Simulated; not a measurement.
# La2Rh2AlC, BLYP with spin-orbit coupling: a self-consistent calculation at fixed positions

Program: an electronic-structure code (development build), plane waves with its own PAW datasets. The cell is a known structure type with other elements put in, then strained and with its atoms displaced. It was generated, and needn't be a real material.

## Input

Lengths are in Å, energies in eV and positions fractional. Keys for the starting density, mixing and convergence are left out.

```yaml
crystal:
  lattice:
    - [-2.141553, 3.123895, 4.67725]
    - [4.284593, -0.002691, 0.002495]
    - [2.13762, 3.14361, -4.692323]
  atoms:
    - { symbol: La, position: [0.177796, 0.694447, 0.804072] }
    - { symbol: La, position: [0.808851, 0.321151, 0.185693] }
    - { symbol: Rh, position: [0.291992, 0.994061, 0.290641] }
    - { symbol: Rh, position: [0.708127, 0.002366, 0.703686] }
    - { symbol: Al, position: [0.508108, 0.496124, 0.509826] }
    - { symbol: C, position: [0.003434, 0.010692, 0.997977] }
kpoints:
  mp_grid: { grid: [4, 5, 4], shift: [0.5, 0.5, 0.5] }
magnetization:
  noncollinear: true
  spin_orbit: true
scf:
  occupations: { method: fermi_dirac }
hamiltonian:
  pseudopotentials: { kind: paw_fr }
  xc: blyp
basis:
  ecutwfc: 420
```

## Result

- Free energy: -26182.5506 eV per cell, -4363.7584 eV per atom (its zero depends on the PAW datasets)
- Energy extrapolated to zero smearing: -26182.4812 eV per cell
- Valence electrons: 63
- k-points at the start of the run: 40
- Spin: spinor wavefunctions, with every site's spin moment under 0.01 μB

Electrons near each atom are the smooth valence density's integral over a sphere (radii in Å: La 1.40, Rh 1.40, Al 1.40, C 1.06). The spheres may overlap, only waves up to 11 Å⁻¹ are summed, and the values aren't ionic charges.

| Atom | Electrons |
|---|---|
| La 1 | 8.23 |
| La 2 | 8.22 |
| Rh 3 | 16.74 |
| Rh 4 | 16.75 |
| Al 5 | 2.38 |
| C 6 | 4.10 |

Long-wave Fourier components of the smooth valence density, as its integral over the cell times exp(-iG·r), in electrons:

| h k l | d, Å | Re | Im |
|---|---|---|---|
| 0 0 1 | 5.221 | -0.79 | 0.20 |
| 1 0 0 | 5.198 | 0.04 | 0.28 |
| 1 0 -1 | 4.686 | 23.1 | -0.71 |
| 0 1 0 | 3.898 | 23.0 | 0.29 |
| 1 -1 -1 | 3.895 | 23.1 | -0.90 |
| 1 -1 0 | 3.539 | -13.5 | -0.81 |
| 0 1 1 | 3.535 | -12.5 | -0.19 |
| 1 0 1 | 3.134 | -7.45 | 0.19 |
| 0 1 -1 | 2.829 | 1.86 | -0.52 |
| 1 -1 -2 | 2.824 | 2.77 | 0.44 |
| 1 1 0 | 2.820 | 2.86 | -0.28 |
| 2 -1 -1 | 2.819 | 2.08 | 0.67 |
| 1 0 -2 | 2.801 | -10.3 | 0.23 |
| 2 0 -1 | 2.791 | -9.73 | -0.35 |

This state isn't known to be the ground state.
